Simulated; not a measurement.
# Cs2SiAgCl6, PBE: a self-consistent calculation at fixed positions

Program: an electronic-structure code (development build), plane waves with its own PAW datasets. The cell is a known structure type with other elements put in, then strained and with its atoms displaced. It was generated, and needn't be a real material.

## Input

Lengths are in Å, energies in eV and positions fractional. Keys for the starting density, mixing and convergence are left out.

```yaml
crystal:
  lattice:
    - [0.000843, 5.080976, 5.091278]
    - [5.092275, 0.015933, 5.076187]
    - [5.099811, 5.073422, 0.008398]
  atoms:
    - { symbol: Cs, position: [0.238738, 0.297697, 0.207535] }
    - { symbol: Cs, position: [0.781738, 0.688791, 0.744161] }
    - { symbol: Si, position: [0.023386, 0.987869, 0.972065] }
    - { symbol: Ag, position: [0.518256, 0.470428, 0.486909] }
    - { symbol: Cl, position: [0.751167, 0.235838, 0.21879] }
    - { symbol: Cl, position: [0.24882, 0.796222, 0.239887] }
    - { symbol: Cl, position: [0.263701, 0.772659, 0.732398] }
    - { symbol: Cl, position: [0.71825, 0.247058, 0.761302] }
    - { symbol: Cl, position: [0.288646, 0.238787, 0.80048] }
    - { symbol: Cl, position: [0.798816, 0.719701, 0.280446] }
kpoints:
  mp_grid: { grid: [3, 3, 3], shift: [0.0, 0.0, 0.5] }
magnetization:
  spin_polarized: false
scf:
  occupations: { method: gaussian, width: 0.0511 }
  lower_state_search: "off"
hamiltonian:
  pseudopotentials: { kind: paw }
  xc: pbe
basis:
  ecutwfc: 420
```

## Result

- Free energy: -26055.6716 eV per cell, -2605.5672 eV per atom (its zero depends on the PAW datasets)
- Energy extrapolated to zero smearing: -26055.6703 eV per cell
- Valence electrons: 83
- k-points at the start of the run: 14
- Spin: not polarised

Electrons near each atom are the smooth valence density's integral over a sphere (radii in Å: Cs 1.40, Si 1.40, Ag 1.40, Cl 1.28). The spheres may overlap, only waves up to 11 Å⁻¹ are summed, and the values aren't ionic charges.

| Atom | Electrons |
|---|---|
| Cs 1 | 6.73 |
| Cs 2 | 6.71 |
| Si 3 | 2.87 |
| Ag 4 | 18.04 |
| Cl 5 | 6.23 |
| Cl 6 | 6.20 |
| Cl 7 | 6.22 |
| Cl 8 | 6.24 |
| Cl 9 | 6.26 |
| Cl 10 | 6.21 |

Long-wave Fourier components of the smooth valence density, as its integral over the cell times exp(-iG·r), in electrons:

| h k l | d, Å | Re | Im |
|---|---|---|---|
| 1 1 1 | 5.877 | -13.6 | -1.52 |
| 1 0 0 | 5.876 | -13.5 | 1.27 |
| 0 0 1 | 5.864 | -10.6 | -0.89 |
| 0 1 0 | 5.853 | -15.7 | -3.53 |
| 0 1 1 | 5.096 | 17.6 | -1.66 |
| 1 1 0 | 5.080 | 17.6 | 1.70 |
| 1 0 1 | 5.069 | 16.6 | -6.98 |
| 1 0 -1 | 3.600 | 14.4 | -2.14 |
| 1 1 2 | 3.597 | 12.8 | -0.89 |
| 2 1 1 | 3.596 | 16.8 | 6.21 |
| 1 2 1 | 3.595 | 13.4 | 6.66 |
| 1 -1 0 | 3.591 | 12.8 | -10.5 |
| 0 1 -1 | 3.580 | 14.6 | -3.19 |
| 1 2 2 | 3.072 | -18.4 | -4.97 |

This state isn't known to be the ground state.
